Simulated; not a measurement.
# KZn4P3, a composed functional: a self-consistent calculation at fixed positions

Program: an electronic-structure code (development build), plane waves with its own PAW datasets. The cell is strained, with displaced atoms. It was generated, and needn't be a real material.

## Input

Lengths are in Å, energies in eV and positions fractional. Keys for the starting density, mixing and convergence are left out.

```yaml
crystal:
  lattice:
    - [3.922478, 0.009463, 0.05278]
    - [-1.953044, 3.554466, -0.069196]
    - [0.143203, -2.512017, 11.919576]
  atoms:
    - { symbol: K, position: [0.46658, 0.97147, 0.499143] }
    - { symbol: Zn, position: [0.285964, 0.609514, 0.909465] }
    - { symbol: Zn, position: [0.680793, 0.393255, 0.083833] }
    - { symbol: Zn, position: [0.08991, 0.19176, 0.257351] }
    - { symbol: Zn, position: [0.9373, 0.83978, 0.741867] }
    - { symbol: P, position: [0.258593, 0.466518, 0.696795] }
    - { symbol: P, position: [0.778185, 0.5474, 0.303938] }
    - { symbol: P, position: [0.98753, 0.988284, 0.002337] }
kpoints:
  mp_grid: { grid: [3, 3, 1], shift: [0, 0, 0] }
magnetization:
  spin_polarized: false
scf:
  occupations: { method: fermi_dirac }
hamiltonian:
  pseudopotentials: { kind: paw }
  xc:
    exchange: pbe
    correlation: pbe
    exx: { coeff: 0.273, omega: 0.111 }
basis:
  ecutwfc: 420
```

## Result

The hybrid ran on the mesh above. Its free energy and density were then corrected to a 5×5×2 mesh, by adding the change that a PBE run showed between the two meshes.

- Free energy: -17085.9688 eV per cell, -2135.7461 eV per atom (its zero depends on the PAW datasets)
- Valence electrons: 72
- k-points at the start of the run: 5
- Spin: not polarised

Electrons near each atom are the smooth valence density's integral over a sphere (radii in Å: K 1.40, Zn 1.40, P 1.39). The spheres may overlap, only waves up to 11 Å⁻¹ are summed, and the values aren't ionic charges.

| Atom | Electrons |
|---|---|
| K 1 | 7.86 |
| Zn 2 | 11.15 |
| Zn 3 | 11.16 |
| Zn 4 | 11.35 |
| Zn 5 | 11.33 |
| P 6 | 4.61 |
| P 7 | 4.60 |
| P 8 | 4.62 |

Long-wave Fourier components of the smooth valence density, as the integral over the cell of the density times exp(-iG·r), in electrons:

| h k l | d, Å | Re | Im |
|---|---|---|---|
| 0 0 1 | 11.885 | 11.8 | 0.29 |
| 0 0 2 | 5.943 | -6.62 | 0.32 |
| 0 0 3 | 3.962 | 3.14 | -0.33 |
| 0 1 -1 | 3.549 | 6.90 | -2.21 |
| 0 1 0 | 3.474 | -2.67 | 0.73 |
| 1 0 0 | 3.430 | 7.19 | -3.00 |
| 1 -1 0 | 3.400 | 6.01 | -0.75 |
| 1 -1 1 | 3.387 | -0.76 | -1.20 |
| 1 0 -1 | 3.373 | -2.91 | 0.04 |
| 0 1 -2 | 3.332 | 6.01 | 1.80 |
| 1 0 1 | 3.223 | 6.18 | 2.03 |
| 1 -1 -1 | 3.163 | 3.38 | 0.11 |
| 0 1 1 | 3.154 | -33.8 | 0.38 |
| 1 -1 2 | 3.131 | -33.1 | -3.33 |

This state isn't known to be the ground state.
